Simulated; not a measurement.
# In4Ni2S8, a composed functional: a self-consistent calculation at fixed positions

Program: an electronic-structure code (development build), plane waves with its own PAW datasets. The cell is strained, with displaced atoms. It was generated, and needn't be a real material.

## Input

Lengths are in Å, energies in eV and positions fractional. Keys for the starting density, mixing and convergence are left out.

```yaml
crystal:
  lattice:
    - [0.002825, 5.439, 5.428374]
    - [5.423116, -0.005745, 5.436945]
    - [5.448207, 5.472661, -0.030836]
  atoms:
    - { symbol: In, position: [0.624707, 0.644341, 0.60115] }
    - { symbol: In, position: [0.117368, 0.642352, 0.601838] }
    - { symbol: In, position: [0.619751, 0.618872, 0.145821] }
    - { symbol: In, position: [0.599365, 0.140027, 0.631811] }
    - { symbol: Ni, position: [0.986788, 0.027338, 0.983079] }
    - { symbol: Ni, position: [0.273423, 0.249721, 0.233261] }
    - { symbol: S, position: [0.368581, 0.41278, 0.371615] }
    - { symbol: S, position: [0.407, 0.884617, 0.848126] }
    - { symbol: S, position: [0.383076, 0.407732, 0.836196] }
    - { symbol: S, position: [0.886709, 0.39842, 0.855338] }
    - { symbol: S, position: [0.867572, 0.38694, 0.39757] }
    - { symbol: S, position: [0.874885, 0.872182, 0.848179] }
    - { symbol: S, position: [0.380258, 0.859652, 0.404113] }
    - { symbol: S, position: [0.847936, 0.885088, 0.369723] }
kpoints:
  mp_grid: { grid: [3, 3, 3], shift: [0.5, 0.0, 0.0] }
magnetization:
  spin_polarized: false
scf:
  occupations: { method: fermi_dirac }
  lower_state_search: "off"
hamiltonian:
  pseudopotentials: { kind: paw }
  xc: { exchange: pbe, correlation: lda }
basis:
  ecutwfc: 420
```

## Result

- Free energy: -41709.9885 eV per cell, -2979.2849 eV per atom (its zero depends on the PAW datasets)
- Energy extrapolated to zero smearing: -41709.7281 eV per cell
- Valence electrons: 136
- k-points at the start of the run: 14
- Spin: not polarised

Electrons near each atom are the smooth valence density's integral over a sphere (radii in Å: In 1.40, Ni 1.38, S 1.32). The spheres may overlap, only waves up to 11 Å⁻¹ are summed, and the values aren't ionic charges.

| Atom | Electrons |
|---|---|
| In 1 | 11.54 |
| In 2 | 11.43 |
| In 3 | 11.32 |
| In 4 | 11.41 |
| Ni 5 | 17.16 |
| Ni 6 | 17.10 |
| S 7 | 5.39 |
| S 8 | 5.32 |
| S 9 | 5.34 |
| S 10 | 5.30 |
| S 11 | 5.30 |
| S 12 | 5.28 |
| S 13 | 5.40 |
| S 14 | 5.32 |

Long-wave Fourier components of the smooth valence density, as its integral over the cell times exp(-iG·r), in electrons:

| h k l | d, Å | Re | Im |
|---|---|---|---|
| 0 0 1 | 6.324 | -3.85 | 1.13 |
| 0 1 0 | 6.285 | -0.53 | -0.62 |
| 1 1 1 | 6.277 | 1.43 | 0.77 |
| 1 0 0 | 6.272 | -3.90 | 0.75 |
| 1 0 1 | 5.458 | 2.53 | 3.65 |
| 1 1 0 | 5.448 | -1.02 | 0.97 |
| 0 1 1 | 5.434 | 3.33 | -3.24 |
| 0 1 -1 | 3.870 | 29.1 | -11.6 |
| 1 1 2 | 3.861 | 29.8 | 0.70 |
| 1 0 -1 | 3.855 | 29.6 | -3.66 |
| 2 1 1 | 3.842 | 29.4 | -0.30 |
| 1 -1 0 | 3.841 | 29.2 | 1.58 |
| 1 2 1 | 3.840 | 29.9 | -2.10 |
| 1 0 2 | 3.302 | 24.4 | 28.1 |

This state isn't known to be the ground state.
